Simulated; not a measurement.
# Ba2ClB2F8, a composed functional: a self-consistent calculation at fixed positions

Program: an electronic-structure code (development build), plane waves with its own PAW datasets. The cell is a crystal's, with a point defect. It was generated, and needn't be a real material.

## Input

Lengths are in Å, energies in eV and positions fractional. Keys for the starting density, mixing and convergence are left out.

```yaml
crystal:
  lattice:
    - [5.633561, -0.062632, -0.09681]
    - [-0.112026, 9.304795, 0.089426]
    - [-0.087662, 0.045273, 4.858055]
  atoms:
    - { symbol: Ba, position: [0.010473, 0.703191, 0.990097] }
    - { symbol: Ba, position: [0.47288, 0.305231, 0.458161] }
    - { symbol: Cl, position: [0.480685, 0.515485, 0.959564] }
    - { symbol: B, position: [0.505256, 0.870631, 0.381472] }
    - { symbol: B, position: [0.984254, 0.120223, 0.931565] }
    - { symbol: F, position: [0.50376, 0.838134, 0.114324] }
    - { symbol: F, position: [0.002873, 0.148468, 0.618952] }
    - { symbol: F, position: [0.280423, 0.79498, 0.483986] }
    - { symbol: F, position: [0.220908, 0.208205, 0.98324] }
    - { symbol: F, position: [0.738323, 0.794108, 0.460219] }
    - { symbol: F, position: [0.784854, 0.192173, 0.956685] }
    - { symbol: F, position: [0.506813, 0.003484, 0.449968] }
    - { symbol: F, position: [0.977616, 0.98672, 0.98622] }
kpoints:
  mp_grid: { grid: [3, 2, 4], shift: [0.5, 0.5, 0.5] }
magnetization:
  spin_polarized: false
scf:
  occupations: { method: gaussian, width: 0.1743 }
  lower_state_search: "off"
hamiltonian:
  pseudopotentials: { kind: paw }
  xc: { exchange: pbe, correlation: pbe }
total_charge: 1
basis:
  ecutwfc: 420
```

## Result

- Free energy: -19778.3145 eV per cell, -1521.4088 eV per atom (its zero depends on the PAW datasets)
- Energy extrapolated to zero smearing: -19778.3145 eV per cell
- Valence electrons: 88
- k-points at the start of the run: 12
- Spin: not polarised

Electrons near each atom are the smooth valence density's integral over a sphere (radii in Å: Ba 1.40, Cl 1.28, B 1.15, F 0.96). The spheres may overlap, only waves up to 11 Å⁻¹ are summed, and the values aren't ionic charges.

| Atom | Electrons |
|---|---|
| Ba 1 | 7.23 |
| Ba 2 | 7.23 |
| Cl 3 | 6.21 |
| B 4 | 6.02 |
| B 5 | 6.09 |
| F 6 | 6.88 |
| F 7 | 6.76 |
| F 8 | 6.75 |
| F 9 | 6.74 |
| F 10 | 6.75 |
| F 11 | 6.87 |
| F 12 | 6.90 |
| F 13 | 6.91 |

Long-wave Fourier components of the smooth valence density, as its integral over the cell times exp(-iG·r), in electrons:

| h k l | d, Å | Re | Im |
|---|---|---|---|
| 0 1 0 | 9.302 | 21.3 | 1.77 |
| 1 0 0 | 5.630 | -5.09 | -0.81 |
| 1 -1 0 | 4.865 | 7.83 | 8.82 |
| 0 0 1 | 4.855 | 6.24 | -1.35 |
| 1 1 0 | 4.769 | 5.49 | -2.75 |
| 0 2 0 | 4.651 | -17.5 | -0.87 |
| 0 1 1 | 4.337 | 6.43 | -8.37 |
| 0 1 -1 | 4.272 | -15.0 | -4.38 |
| 1 0 -1 | 3.742 | 13.6 | -12.5 |
| 1 -2 0 | 3.626 | -5.30 | 21.4 |
| 1 0 1 | 3.615 | 13.3 | 13.5 |
| 1 2 0 | 3.546 | -3.43 | -17.1 |
| 1 -1 -1 | 3.507 | 10.8 | -4.10 |
| 1 1 -1 | 3.437 | 10.1 | -9.70 |

This state isn't known to be the ground state.
